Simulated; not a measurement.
# Se4V2Ni, PBE: a self-consistent calculation at fixed positions

Program: an electronic-structure code (development build), plane waves with its own PAW datasets. The cell is a crystal's, with a point defect. It was generated, and needn't be a real material.

## Input

Lengths are in Å, energies in eV and positions fractional. Keys for the starting density, mixing and convergence are left out.

```yaml
crystal:
  lattice:
    - [0.008636, 3.409232, -0.001617]
    - [3.076357, -1.6969, -0.012563]
    - [0.353565, 0.00619, -11.397164]
  atoms:
    - { symbol: Se, position: [0.997061, 0.985574, 0.004055] }
    - { symbol: V, position: [0.941382, 0.913943, 0.735527] }
    - { symbol: V, position: [0.053046, 0.099213, 0.261628] }
    - { symbol: Se, position: [0.341909, 0.662917, 0.635017] }
    - { symbol: Se, position: [0.672255, 0.320813, 0.358906] }
    - { symbol: Se, position: [0.334034, 0.68468, 0.107367] }
    - { symbol: Ni, position: [0.675035, 0.332265, 0.887966] }
kpoints:
  mp_grid: { grid: [6, 6, 2], shift: [0.0, 0.5, 0.5] }
magnetization:
  spin_polarized: false
scf:
  occupations: { method: fermi_dirac }
  lower_state_search: "off"
hamiltonian:
  pseudopotentials: { kind: paw }
  xc: pbe
basis:
  ecutwfc: 420
```

## Result

- Free energy: -33537.4697 eV per cell, -4791.0671 eV per atom (its zero depends on the PAW datasets)
- Energy extrapolated to zero smearing: -33537.3444 eV per cell
- Valence electrons: 108
- k-points at the start of the run: 36
- Spin: not polarised

Electrons near each atom are the smooth valence density's integral over a sphere (radii in Å: Se 1.40, V 1.40, Ni 1.38). The spheres may overlap, only waves up to 11 Å⁻¹ are summed, and the values aren't ionic charges.

| Atom | Electrons |
|---|---|
| Se 1 | 15.66 |
| V 2 | 12.56 |
| V 3 | 12.79 |
| Se 4 | 15.41 |
| Se 5 | 15.49 |
| Se 6 | 15.60 |
| Ni 7 | 17.79 |

Long-wave Fourier components of the smooth valence density, as its integral over the cell times exp(-iG·r), in electrons:

| h k l | d, Å | Re | Im |
|---|---|---|---|
| 0 0 1 | 11.396 | 18.9 | 0.94 |
| 0 0 2 | 5.698 | -7.01 | 1.28 |
| 0 0 3 | 3.799 | 25.0 | 2.22 |
| 0 1 0 | 3.079 | 3.35 | -2.11 |
| 0 1 1 | 2.999 | -2.18 | -2.48 |
| 1 0 0 | 2.989 | 3.72 | 3.73 |
| 1 -1 0 | 2.976 | 1.84 | -1.35 |
| 0 1 -1 | 2.946 | 17.5 | 1.92 |
| 1 0 1 | 2.904 | 2.41 | 0.49 |
| 1 -1 -1 | 2.891 | 3.27 | -4.10 |
| 1 0 -1 | 2.878 | 12.5 | 3.50 |
| 1 -1 1 | 2.868 | 8.15 | -3.07 |
| 0 0 4 | 2.849 | -16.3 | -2.25 |
| 0 1 2 | 2.750 | 36.5 | 0.29 |

This state isn't known to be the ground state.
